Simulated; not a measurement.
# Mg4Sb4Sr2, LDA: a self-consistent calculation at fixed positions

Program: an electronic-structure code (development build), plane waves with its own PAW datasets. The cell is strained, with displaced atoms. It was generated, and needn't be a real material.

## Input

Lengths are in Å, energies in eV and positions fractional. Keys for the starting density, mixing and convergence are left out.

```yaml
crystal:
  lattice:
    - [6.920419, 4.012518, -0.03189]
    - [-2.349482, 4.086435, 0.006869]
    - [4.602665, -0.042385, 7.778962]
  atoms:
    - { symbol: Mg, position: [0.362225, 0.317651, 0.623835] }
    - { symbol: Mg, position: [0.855409, 0.824587, 0.636115] }
    - { symbol: Mg, position: [0.149874, 0.179803, 0.362429] }
    - { symbol: Mg, position: [0.654426, 0.682095, 0.359425] }
    - { symbol: Sb, position: [0.033553, 0.635217, 0.270059] }
    - { symbol: Sb, position: [0.531436, 0.107697, 0.257853] }
    - { symbol: Sb, position: [0.461211, 0.879484, 0.747453] }
    - { symbol: Sb, position: [0.957435, 0.374194, 0.748729] }
    - { symbol: Sr, position: [0.991209, 0.990156, 0.004841] }
    - { symbol: Sr, position: [0.49808, 0.506427, 0.011219] }
kpoints:
  mp_grid: { grid: [3, 4, 3], shift: [0.0, 0.5, 0.0] }
magnetization:
  spin_polarized: false
scf:
  occupations: { method: gaussian, width: 0.0226 }
  lower_state_search: "off"
hamiltonian:
  pseudopotentials: { kind: paw }
  xc: lda
basis:
  ecutwfc: 420
```

## Result

- Free energy: -39846.2008 eV per cell, -3984.6201 eV per atom (its zero depends on the PAW datasets)
- Energy extrapolated to zero smearing: -39846.2008 eV per cell
- Valence electrons: 120
- k-points at the start of the run: 18
- Spin: not polarised

Electrons near each atom are the smooth valence density's integral over a sphere (radii in Å: Mg 1.40, Sb 1.40, Sr 1.40). The spheres may overlap, only waves up to 11 Å⁻¹ are summed, and the values aren't ionic charges.

| Atom | Electrons |
|---|---|
| Mg 1 | 8.90 |
| Mg 2 | 8.94 |
| Mg 3 | 8.95 |
| Mg 4 | 8.92 |
| Sb 5 | 13.34 |
| Sb 6 | 13.35 |
| Sb 7 | 13.28 |
| Sb 8 | 13.30 |
| Sr 9 | 8.02 |
| Sr 10 | 8.03 |

Long-wave Fourier components of the smooth valence density, as its integral over the cell times exp(-iG·r), in electrons:

| h k l | d, Å | Re | Im |
|---|---|---|---|
| 0 0 1 | 7.798 | -10.2 | -1.39 |
| 1 0 0 | 7.141 | -0.22 | 0.89 |
| 1 0 1 | 7.095 | -1.40 | 1.20 |
| 0 1 0 | 4.516 | 2.10 | 1.78 |
| 0 1 -1 | 4.508 | -1.27 | 1.01 |
| 1 0 -1 | 4.375 | 0.22 | 0.42 |
| 1 0 2 | 4.343 | 0.23 | 1.79 |
| 1 1 0 | 4.068 | -26.4 | 0.34 |
| 1 -1 1 | 4.055 | -24.2 | 0.01 |
| 2 0 1 | 4.000 | -26.4 | 0.60 |
| 0 0 2 | 3.899 | -34.8 | 1.86 |
| 1 1 -1 | 3.609 | 7.21 | -3.30 |
| 1 -1 0 | 3.607 | 5.63 | -1.27 |
| 1 1 1 | 3.604 | 35.8 | -0.23 |

This state isn't known to be the ground state.
